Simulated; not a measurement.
# Ti3Pt6Ni, r2SCAN: a self-consistent calculation at fixed positions

Program: an electronic-structure code (development build), plane waves with its own PAW datasets. The cell is a known structure type with other elements put in, at an estimated volume. It was generated, and needn't be a real material.

## Input

Lengths are in Å, energies in eV and positions fractional. Keys for the starting density, mixing and convergence are left out.

```yaml
crystal:
  lattice:
    - [5.516086, 0.0, 0.0]
    - [-2.758043, 4.777072, 0.0]
    - [-2.758043, 1.592357, 5.309702]
  atoms:
    - { symbol: Ti, position: [0.337, 0.663, 0.011] }
    - { symbol: Ti, position: [0.663, 0.337, 0.989] }
    - { symbol: Pt, position: [0.583, 0.76, 0.741] }
    - { symbol: Pt, position: [0.24, 0.082, 0.741] }
    - { symbol: Pt, position: [0.918, 0.417, 0.741] }
    - { symbol: Pt, position: [0.417, 0.24, 0.259] }
    - { symbol: Pt, position: [0.76, 0.918, 0.259] }
    - { symbol: Pt, position: [0.082, 0.583, 0.259] }
    - { symbol: Ti, position: [0.0, 0.0, 0.0] }
    - { symbol: Ni, position: [0.5, 0.5, 0.5] }
kpoints:
  mp_grid: { grid: [4, 4, 4], shift: [0.0, 0.0, 0.5] }
magnetization:
  spin_polarized: false
scf:
  occupations: { method: fermi_dirac }
  lower_state_search: "off"
hamiltonian:
  pseudopotentials: { kind: paw }
  xc: r2scan
basis:
  ecutwfc: 500
```

## Result

- Free energy: -88575.6093 eV per cell, -8857.5609 eV per atom (its zero depends on the PAW datasets)
- Energy extrapolated to zero smearing: -88575.5286 eV per cell
- Valence electrons: 162
- k-points at the start of the run: 12
- Spin: not polarised

Electrons near each atom are the smooth valence density's integral over a sphere (radii in Å: Ti 1.40, Pt 1.40, Ni 1.38). The spheres may overlap, only waves up to 11 Å⁻¹ are summed, and the values aren't ionic charges.

| Atom | Electrons |
|---|---|
| Ti 1 | 12.53 |
| Ti 2 | 12.53 |
| Pt 3 | 17.54 |
| Pt 4 | 17.54 |
| Pt 5 | 17.54 |
| Pt 6 | 17.54 |
| Pt 7 | 17.54 |
| Pt 8 | 17.54 |
| Ti 9 | 12.72 |
| Ni 10 | 19.26 |

Long-wave Fourier components of the smooth valence density, as its integral over the cell times exp(-iG·r), in electrons:

| h k l | d, Å | Re | Im |
|---|---|---|---|
| 0 0 1 | 5.310 | 8.70 | 0.00 |
| 0 1 0 | 4.576 | -14.3 | 0.00 |
| 1 0 0 | 4.576 | -14.3 | 0.00 |
| 1 -1 -1 | 4.576 | -14.3 | 0.00 |
| 1 -1 0 | 4.097 | 15.8 | 0.00 |
| 1 0 -1 | 4.097 | 15.8 | 0.00 |
| 0 1 1 | 4.097 | 15.8 | 0.00 |
| 0 1 -1 | 3.059 | 12.7 | 0.00 |
| 1 0 1 | 3.059 | 12.7 | 0.00 |
| 1 -1 -2 | 3.059 | 12.7 | 0.00 |
| 1 1 0 | 2.758 | 3.65 | 0.00 |
| 1 -2 -1 | 2.758 | 3.65 | 0.00 |
| 2 -1 -1 | 2.758 | 3.65 | 0.00 |
| 0 0 2 | 2.655 | -25.1 | 0.00 |

This state isn't known to be the ground state.
